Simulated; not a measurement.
# MgN2Be2, r2SCAN: a self-consistent calculation at fixed positions

Program: an electronic-structure code (development build), plane waves with its own PAW datasets. The cell is strained, with displaced atoms. It was generated, and needn't be a real material.

## Input

Lengths are in Å, energies in eV and positions fractional. Keys for the starting density, mixing and convergence are left out.

```yaml
crystal:
  lattice:
    - [1.513733, 2.59411, -0.068224]
    - [-1.526232, 2.601327, -0.050022]
    - [-0.031336, -0.117536, 4.982164]
  atoms:
    - { symbol: Mg, position: [0.004526, 0.02495, 0.99271] }
    - { symbol: "N", position: [0.360677, 0.301533, 0.258782] }
    - { symbol: "N", position: [0.657607, 0.670889, 0.723007] }
    - { symbol: Be, position: [0.326472, 0.33913, 0.63056] }
    - { symbol: Be, position: [0.679614, 0.681455, 0.36856] }
kpoints:
  mp_grid: { grid: [7, 7, 4], shift: [0.0, 0.0, 0.5] }
magnetization:
  spin_polarized: false
scf:
  occupations: { method: fermi_dirac }
  lower_state_search: "off"
hamiltonian:
  pseudopotentials: { kind: paw }
  xc: r2scan
basis:
  ecutwfc: 500
```

## Result

- Free energy: -2888.4360 eV per cell, -577.6872 eV per atom (its zero depends on the PAW datasets)
- Energy extrapolated to zero smearing: -2888.4360 eV per cell
- Valence electrons: 24
- k-points at the start of the run: 98
- Spin: not polarised

Electrons near each atom are the smooth valence density's integral over a sphere (radii in Å: Mg 1.40, N 1.02, Be 1.31). The spheres may overlap, only waves up to 11 Å⁻¹ are summed, and the values aren't ionic charges.

| Atom | Electrons |
|---|---|
| Mg 1 | 9.71 |
| N 2 | 5.12 |
| N 3 | 5.15 |
| Be 4 | 3.27 |
| Be 5 | 3.31 |

Long-wave Fourier components of the smooth valence density, as the integral over the cell of the density times exp(-iG·r), in electrons:

| h k l | d, Å | Re | Im |
|---|---|---|---|
| 0 0 1 | 4.978 | 5.83 | 0.30 |
| 0 1 0 | 2.629 | 3.75 | -1.26 |
| 1 0 0 | 2.617 | 2.60 | 0.04 |
| 1 1 0 | 2.596 | 3.00 | -1.30 |
| 0 0 2 | 2.489 | 0.69 | -0.07 |
| 1 0 -1 | 2.350 | 10.9 | -1.02 |
| 1 1 -1 | 2.346 | 2.22 | -1.38 |
| 0 1 -1 | 2.337 | 11.3 | -1.09 |
| 0 1 1 | 2.313 | 2.06 | -1.42 |
| 1 0 1 | 2.285 | 2.79 | 0.10 |
| 1 1 1 | 2.259 | 10.8 | -0.43 |
| 1 1 -2 | 1.840 | 7.58 | -1.68 |
| 1 0 -2 | 1.835 | 6.88 | -0.91 |
| 0 1 -2 | 1.819 | 5.92 | -1.37 |

This state isn't known to be the ground state.
